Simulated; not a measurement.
# Ca2Pt2Sc6, PBE with spin-orbit coupling: a self-consistent calculation at fixed positions

Program: an electronic-structure code (development build), plane waves with its own PAW datasets. The cell is a known structure type with other elements put in, at an estimated volume. It was generated, and needn't be a real material.

## Input

Lengths are in Å, energies in eV and positions fractional. Keys for the starting density, mixing and convergence are left out.

```yaml
crystal:
  lattice:
    - [3.671627, 0.0, 0.0]
    - [1.835813, -5.825487, 0.0]
    - [0.0, 0.0, -8.633376]
  atoms:
    - { symbol: Ca, position: [0.25, 0.5, 0.75] }
    - { symbol: Ca, position: [0.75, 0.5, 0.25] }
    - { symbol: Pt, position: [0.0, 0.0, 0.0] }
    - { symbol: Pt, position: [0.0, 0.0, 0.5] }
    - { symbol: Sc, position: [0.9253, 0.1494, 0.75] }
    - { symbol: Sc, position: [0.0747, 0.8506, 0.25] }
    - { symbol: Sc, position: [0.623, 0.754, 0.9549] }
    - { symbol: Sc, position: [0.377, 0.246, 0.4549] }
    - { symbol: Sc, position: [0.377, 0.246, 0.0451] }
    - { symbol: Sc, position: [0.623, 0.754, 0.5451] }
kpoints:
  mp_grid: { grid: [5, 3, 2], shift: [0.5, 0.0, 0.0] }
magnetization:
  noncollinear: true
  spin_orbit: true
scf:
  occupations: { method: fermi_dirac, width: 0.0621 }
hamiltonian:
  pseudopotentials: { kind: paw_fr }
  xc: pbe
basis:
  ecutwfc: 420
```

## Result

- Free energy: -41557.7945 eV per cell, -4155.7794 eV per atom (its zero depends on the PAW datasets)
- Energy extrapolated to zero smearing: -41557.7230 eV per cell
- Valence electrons: 122
- k-points at the start of the run: 16
- Spin: spinor wavefunctions, with every site's spin moment under 0.01 μB

Electrons near each atom are the smooth valence density's integral over a sphere (radii in Å: Ca 1.40, Pt 1.40, Sc 1.40). The spheres may overlap, only waves up to 11 Å⁻¹ are summed, and the values aren't ionic charges.

| Atom | Electrons |
|---|---|
| Ca 1 | 8.88 |
| Ca 2 | 8.88 |
| Pt 3 | 17.81 |
| Pt 4 | 17.81 |
| Sc 5 | 10.22 |
| Sc 6 | 10.22 |
| Sc 7 | 10.14 |
| Sc 8 | 10.14 |
| Sc 9 | 10.14 |
| Sc 10 | 10.14 |

Long-wave Fourier components of the smooth valence density, as its integral over the cell times exp(-iG·r), in electrons:

| h k l | d, Å | Re | Im |
|---|---|---|---|
| 0 1 0 | 5.825 | 26.5 | 0.00 |
| 0 1 1 | 4.829 | 4.31 | 0.00 |
| 0 1 -1 | 4.829 | -4.31 | 0.00 |
| 0 0 2 | 4.317 | 24.7 | 0.00 |
| 1 0 0 | 3.502 | 16.9 | 0.00 |
| 1 1 0 | 3.502 | 16.9 | 0.00 |
| 0 1 2 | 3.468 | 29.3 | 0.00 |
| 0 1 -2 | 3.468 | 29.3 | 0.00 |
| 1 0 1 | 3.245 | 0.43 | 0.00 |
| 1 0 -1 | 3.245 | -0.43 | 0.00 |
| 1 1 1 | 3.245 | -0.43 | 0.00 |
| 1 1 -1 | 3.245 | 0.43 | 0.00 |
| 0 2 0 | 2.913 | 3.73 | 0.00 |
| 0 2 1 | 2.760 | 10.9 | 0.00 |

This state isn't known to be the ground state.
